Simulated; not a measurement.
# Cl6Br5Sb, PBE: a self-consistent calculation at fixed positions

Program: an electronic-structure code (development build), plane waves with its own PAW datasets. The cell is a known structure type with other elements put in, then strained and with its atoms displaced. It was generated, and needn't be a real material.

## Input

Lengths are in Å, energies in eV and positions fractional. Keys for the starting density, mixing and convergence are left out.

```yaml
crystal:
  lattice:
    - [6.956457, 0.058144, -0.037752]
    - [1.144026, 7.114923, 0.035146]
    - [0.883114, 0.180377, 7.634608]
  atoms:
    - { symbol: Cl, position: [0.682866, 0.701978, 0.44698] }
    - { symbol: Cl, position: [0.319224, 0.261163, 0.568948] }
    - { symbol: Cl, position: [0.812139, 0.243518, 0.484433] }
    - { symbol: Cl, position: [0.143619, 0.787982, 0.496732] }
    - { symbol: Br, position: [0.504411, 0.264191, 0.858828] }
    - { symbol: Br, position: [0.541639, 0.757828, 0.090993] }
    - { symbol: Sb, position: [0.989496, 0.545793, 0.470163] }
    - { symbol: Br, position: [0.679704, 0.24086, 0.203271] }
    - { symbol: Br, position: [0.306633, 0.788648, 0.846578] }
    - { symbol: Br, position: [0.016089, 0.975208, 0.029375] }
    - { symbol: Cl, position: [0.092207, 0.453172, 0.201485] }
    - { symbol: Cl, position: [0.910347, 0.517448, 0.850058] }
kpoints:
  mp_grid: { grid: [3, 3, 3], shift: [0.5, 0.0, 0.5] }
magnetization:
  spin_polarized: false
scf:
  occupations: { method: fermi_dirac }
  lower_state_search: "off"
hamiltonian:
  pseudopotentials: { kind: paw }
  xc: pbe
basis:
  ecutwfc: 420
```

## Result

- Free energy: -26877.9452 eV per cell, -2239.8288 eV per atom (its zero depends on the PAW datasets)
- Energy extrapolated to zero smearing: -26877.8476 eV per cell
- Valence electrons: 92
- k-points at the start of the run: 14
- Spin: not polarised

Electrons near each atom are the smooth valence density's integral over a sphere (radii in Å: Cl 1.28, Br 1.40, Sb 1.40). The spheres may overlap, only waves up to 11 Å⁻¹ are summed, and the values aren't ionic charges.

| Atom | Electrons |
|---|---|
| Cl 1 | 6.23 |
| Cl 2 | 6.04 |
| Cl 3 | 6.11 |
| Cl 4 | 6.26 |
| Br 5 | 5.81 |
| Br 6 | 5.83 |
| Sb 7 | 13.27 |
| Br 8 | 5.82 |
| Br 9 | 5.80 |
| Br 10 | 5.83 |
| Cl 11 | 6.27 |
| Cl 12 | 6.05 |

Long-wave Fourier components of the smooth valence density, as its integral over the cell times exp(-iG·r), in electrons:

| h k l | d, Å | Re | Im |
|---|---|---|---|
| 0 0 1 | 7.638 | -11.5 | -3.94 |
| 0 1 0 | 7.102 | -17.9 | 2.68 |
| 1 0 0 | 6.822 | 14.1 | 2.61 |
| 1 1 0 | 5.378 | -8.09 | 1.36 |
| 1 0 1 | 5.372 | -5.17 | -6.46 |
| 0 1 1 | 5.277 | 12.8 | 2.23 |
| 0 1 -1 | 5.129 | 12.0 | -2.29 |
| 1 0 -1 | 4.845 | -19.7 | 3.25 |
| 1 1 1 | 4.628 | 11.6 | -2.97 |
| 1 -1 0 | 4.562 | -18.8 | -8.94 |
| 1 1 -1 | 4.198 | 11.6 | -5.16 |
| 1 -1 1 | 4.008 | 16.3 | 7.15 |
| 1 -1 -1 | 3.832 | -2.46 | 3.21 |
| 0 0 2 | 3.819 | 19.7 | 6.39 |

This state isn't known to be the ground state.
